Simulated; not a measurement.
# CoO3Ca, PBE +U: a self-consistent calculation at fixed positions

Program: an electronic-structure code (development build), plane waves with its own PAW datasets. The cell is a known structure type with other elements put in, at an estimated volume. It was generated, and needn't be a real material.

## Input

Lengths are in Å, energies in eV and positions fractional. Keys for the starting density, mixing and convergence are left out.

```yaml
crystal:
  lattice:
    - [3.85032145, 0.0, 0.0]
    - [0.0, 3.85032145, 0.0]
    - [0.0, 0.0, 3.85032145]
  atoms:
    - { symbol: Co, position: [0.0, 0.0, 0.0], spin: 5.0 }
    - { symbol: O, position: [0.5, 0.0, 0.0] }
    - { symbol: O, position: [0.0, 0.5, 0.0] }
    - { symbol: O, position: [0.0, 0.0, 0.5] }
    - { symbol: Ca, position: [0.5, 0.5, 0.5] }
kpoints:
  mp_grid: { grid: [5, 5, 5], shift: [0.5, 0.5, 0.5] }
magnetization:
  spin_polarized: true
scf:
  occupations: { method: gaussian, width: 0.0729 }
hamiltonian:
  pseudopotentials: { kind: paw }
  xc: pbe
  hubbard:
    projectors: all-electron-ortho-atomic
    sites: [{ species: Co, l: d, u_eff: 1.6 }]
basis:
  ecutwfc: 420
```

## Result

- Free energy: -8644.9360 eV per cell, -1728.9872 eV per atom (its zero depends on the PAW datasets)
- Energy extrapolated to zero smearing: -8644.9334 eV per cell
- Valence electrons: 45
- k-points at the start of the run: 63 (the crystal's symmetry wasn't imposed)
- Spin: collinear
- Total spin moment of the cell: about 2.7 μB

Electrons near each atom are the smooth valence density's integral over a sphere (radii in Å: Co 1.39, O 0.95, Ca 1.40). The spheres may overlap, only waves up to 11 Å⁻¹ are summed, and the values aren't ionic charges. The spin moments are the program's own, from other spheres that don't overlap.

| Atom | Electrons | Spin moment, μB |
|---|---|---|
| Co 1 | 17.54 | 2.04 |
| O 2 | 5.62 | 0.16 |
| O 3 | 5.63 | 0.13 |
| O 4 | 5.62 | 0.16 |
| Ca 5 | 8.27 | 0.01 |

Eigenvalues of the Hubbard occupation matrices (spin up; spin down):

- Co 1 3d: 0.79 0.80 1.00 1.00 1.00; 0.33 0.35 0.43 0.48 0.94

Long-wave Fourier components of the smooth valence density, as the integral over the cell of the density times exp(-iG·r), in electrons:

| h k l | d, Å | Re | Im |
|---|---|---|---|
| 0 0 1 | 3.850 | 12.1 | 0.00 |
| 0 1 0 | 3.850 | 12.0 | 0.00 |
| 1 0 0 | 3.850 | 12.1 | 0.00 |
| 0 1 1 | 2.723 | 12.7 | 0.00 |
| 0 1 -1 | 2.723 | 12.6 | 0.00 |
| 1 0 1 | 2.723 | 12.7 | 0.00 |
| 1 0 -1 | 2.723 | 12.6 | 0.00 |
| 1 1 0 | 2.723 | 12.6 | 0.00 |
| 1 -1 0 | 2.723 | 12.7 | 0.00 |
| 1 1 1 | 2.223 | -4.11 | 0.00 |
| 1 1 -1 | 2.223 | -4.14 | 0.00 |
| 1 -1 1 | 2.223 | -4.11 | 0.00 |
| 1 -1 -1 | 2.223 | -4.12 | 0.00 |
| 0 0 2 | 1.925 | 21.0 | 0.00 |

This state isn't known to be the ground state.
